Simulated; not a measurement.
# Sb2Cs2I2, a composed functional: a self-consistent calculation at fixed positions

Program: an electronic-structure code (development build), plane waves with its own PAW datasets. The cell is a known structure type with other elements put in, at an estimated volume. It was generated, and needn't be a real material.

## Input

Lengths are in Å, energies in eV and positions fractional. Keys for the starting density, mixing and convergence are left out.

```yaml
crystal:
  lattice:
    - [7.828223, 0.0, 0.0]
    - [0.423076, 6.168578, 4.065547]
    - [-1.218349, -1.050368, 4.065547]
  atoms:
    - { symbol: Sb, position: [0.75337, 0.51507, 0.61913] }
    - { symbol: Sb, position: [0.24663, 0.48493, 0.38087] }
    - { symbol: Cs, position: [0.09445, 0.25352, 0.92048] }
    - { symbol: Cs, position: [0.90555, 0.74648, 0.07952] }
    - { symbol: I, position: [0.63647, 0.20036, 0.21804] }
    - { symbol: I, position: [0.36353, 0.79964, 0.78196] }
kpoints:
  mp_grid: { grid: [3, 3, 5], shift: [0.5, 0.5, 0.0] }
magnetization:
  spin_polarized: false
scf:
  occupations: { method: methfessel_paxton, width: 0.1213 }
  lower_state_search: "off"
hamiltonian:
  pseudopotentials: { kind: paw }
  xc: { exchange: { rpw86: 0.81, b88: 0.19 }, correlation: pbe }
basis:
  ecutwfc: 420
```

## Result

- Free energy: -39613.0969 eV per cell, -6602.1828 eV per atom (its zero depends on the PAW datasets)
- Energy extrapolated to zero smearing: -39613.0958 eV per cell
- Valence electrons: 82
- k-points at the start of the run: 23
- Spin: not polarised

Electrons near each atom are the smooth valence density's integral over a sphere (radii in Å: Sb 1.40, Cs 1.40, I 1.40). The spheres may overlap, only waves up to 11 Å⁻¹ are summed, and the values aren't ionic charges.

| Atom | Electrons |
|---|---|
| Sb 1 | 13.09 |
| Sb 2 | 13.09 |
| Cs 3 | 6.79 |
| Cs 4 | 6.79 |
| I 5 | 14.99 |
| I 6 | 14.99 |

Long-wave Fourier components of the smooth valence density, as its integral over the cell times exp(-iG·r), in electrons:

| h k l | d, Å | Re | Im |
|---|---|---|---|
| 1 0 0 | 7.431 | -7.64 | 0.00 |
| 0 1 0 | 6.989 | -17.6 | 0.00 |
| 1 1 0 | 5.527 | 4.69 | 0.00 |
| 1 -1 0 | 4.745 | -17.2 | 0.00 |
| 1 0 -1 | 4.066 | -2.95 | 0.00 |
| 0 1 1 | 4.066 | -2.94 | 0.00 |
| 0 0 1 | 3.973 | -2.82 | 0.00 |
| 1 -1 -1 | 3.969 | -2.82 | 0.00 |
| 2 0 0 | 3.716 | -20.9 | 0.00 |
| 2 1 0 | 3.509 | -10.1 | 0.00 |
| 0 2 0 | 3.495 | -6.55 | 0.00 |
| 1 2 0 | 3.365 | 19.9 | 0.00 |
| 1 1 1 | 3.266 | 34.0 | 0.00 |
| 2 0 -1 | 3.265 | 34.0 | 0.00 |

This state isn't known to be the ground state.
